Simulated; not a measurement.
# MgAlF5, r2SCAN: a self-consistent calculation at fixed positions

Program: an electronic-structure code (development build), plane waves with its own PAW datasets. The cell is a slab in vacuum. It was generated, and needn't be a real material.

## Input

Lengths are in Å, energies in eV and positions fractional. Keys for the starting density, mixing and convergence are left out.

```yaml
crystal:
  lattice:
    - [7.025765, 0.0, 0.0]
    - [-0.853852, -4.920001, 0.0]
    - [0.0, 0.0, 18.73882659]
  atoms:
    - { symbol: Mg, position: [0.788685, 0.109203, 0.51683975] }
    - { symbol: Al, position: [0.45769, 0.5091, 0.45360364] }
    - { symbol: F, position: [0.603954, 0.795425, 0.48694936] }
    - { symbol: F, position: [0.946148, 0.411006, 0.54639636] }
    - { symbol: F, position: [0.286262, 0.597872, 0.51399157] }
    - { symbol: F, position: [0.543447, 0.328862, 0.5274898] }
    - { symbol: F, position: [0.022807, 0.8772, 0.50456031] }
kpoints:
  mp_grid: { grid: [3, 4, 1], shift: [0.0, 0.5, 0.0] }
magnetization:
  spin_polarized: false
scf:
  occupations: { method: fermi_dirac }
  lower_state_search: "off"
hamiltonian:
  pseudopotentials: { kind: paw }
  xc: r2scan
efield:
  axis: 3
  dipole_correction: true
  amplitude: 0.222
basis:
  ecutwfc: 500
```

## Result

- Free energy: -6516.0168 eV per cell, -930.8595 eV per atom (its zero depends on the PAW datasets)
- Energy extrapolated to zero smearing: -6515.9078 eV per cell
- Valence electrons: 48
- k-points at the start of the run: 6
- Spin: not polarised

Electrons near each atom are the smooth valence density's integral over a sphere (radii in Å: Mg 1.40, Al 1.40, F 0.96). The spheres may overlap, only waves up to 11 Å⁻¹ are summed, and the values aren't ionic charges.

| Atom | Electrons |
|---|---|
| Mg 1 | 9.47 |
| Al 2 | 3.34 |
| F 3 | 6.81 |
| F 4 | 6.65 |
| F 5 | 6.69 |
| F 6 | 6.73 |
| F 7 | 6.55 |

Long-wave Fourier components of the smooth valence density, as its integral over the cell times exp(-iG·r), in electrons:

| h k l | d, Å | Re | Im |
|---|---|---|---|
| 0 0 1 | 18.739 | -46.9 | 3.86 |
| 0 0 2 | 9.369 | 43.9 | -7.51 |
| 1 0 0 | 6.922 | 0.26 | 8.50 |
| 1 0 1 | 6.493 | -1.18 | -6.42 |
| 1 0 -1 | 6.493 | 0.78 | -10.2 |
| 0 0 3 | 6.246 | -39.5 | 10.7 |
| 1 0 2 | 5.568 | 1.84 | 4.36 |
| 1 0 -2 | 5.568 | -1.82 | 11.2 |
| 0 1 0 | 4.920 | -2.44 | 0.34 |
| 0 1 1 | 4.759 | 4.70 | -2.22 |
| 0 1 -1 | 4.759 | -0.58 | 1.12 |
| 0 0 4 | 4.685 | 34.2 | -13.2 |
| 1 0 3 | 4.637 | -2.10 | -2.55 |
| 1 0 -3 | 4.637 | 2.81 | -11.4 |

This state isn't known to be the ground state.
